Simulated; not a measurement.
# Y2O2Cl2, PBE: a self-consistent calculation at fixed positions

Program: an electronic-structure code (development build), plane waves with its own PAW datasets. The cell is strained, with displaced atoms. It was generated, and needn't be a real material.

## Input

Lengths are in Å, energies in eV and positions fractional. Keys for the starting density, mixing and convergence are left out.

```yaml
crystal:
  lattice:
    - [3.774195, 0.038717, 0.062921]
    - [0.038717, 3.963939, 0.039214]
    - [0.106351, 0.066282, 6.731463]
  atoms:
    - { symbol: "Y", position: [0.052071, 0.474204, 0.186907] }
    - { symbol: "Y", position: [0.518607, 0.018118, 0.839848] }
    - { symbol: O, position: [0.948196, 0.962947, 0.019406] }
    - { symbol: O, position: [0.542685, 0.423055, 0.017102] }
    - { symbol: Cl, position: [0.048852, 0.540896, 0.619388] }
    - { symbol: Cl, position: [0.457785, 0.990615, 0.33351] }
kpoints:
  mp_grid: { grid: [5, 5, 3], shift: [0.5, 0.5, 0.5] }
magnetization:
  spin_polarized: false
scf:
  occupations: { method: fermi_dirac }
  lower_state_search: "off"
hamiltonian:
  pseudopotentials: { kind: paw }
  xc: pbe
basis:
  ecutwfc: 420
```

## Result

- Free energy: -11002.9858 eV per cell, -1833.8310 eV per atom (its zero depends on the PAW datasets)
- Energy extrapolated to zero smearing: -11002.9858 eV per cell
- Valence electrons: 48
- k-points at the start of the run: 38
- Spin: not polarised

Electrons near each atom are the smooth valence density's integral over a sphere (radii in Å: Y 1.40, O 0.95, Cl 1.28). The spheres may overlap, only waves up to 11 Å⁻¹ are summed, and the values aren't ionic charges.

| Atom | Electrons |
|---|---|
| Y 1 | 9.03 |
| Y 2 | 9.13 |
| O 3 | 5.76 |
| O 4 | 5.79 |
| Cl 5 | 6.26 |
| Cl 6 | 6.34 |

Long-wave Fourier components of the smooth valence density, as the integral over the cell of the density times exp(-iG·r), in electrons:

| h k l | d, Å | Re | Im |
|---|---|---|---|
| 0 0 1 | 6.728 | 12.3 | -3.19 |
| 0 1 0 | 3.963 | 0.67 | -1.59 |
| 1 0 0 | 3.772 | -0.43 | -0.99 |
| 0 1 1 | 3.444 | 1.22 | 1.22 |
| 0 1 -1 | 3.386 | 3.12 | -6.75 |
| 0 0 2 | 3.364 | 1.18 | -1.59 |
| 1 0 1 | 3.336 | -4.03 | -0.15 |
| 1 0 -1 | 3.246 | 0.18 | 7.83 |
| 1 1 0 | 2.759 | -7.07 | 5.74 |
| 1 -1 0 | 2.706 | -7.33 | -0.81 |
| 0 1 2 | 2.589 | 0.27 | 11.7 |
| 1 1 1 | 2.587 | 4.95 | 3.49 |
| 1 0 2 | 2.552 | -0.74 | -8.34 |
| 0 1 -2 | 2.541 | -0.38 | -11.9 |

This state isn't known to be the ground state.
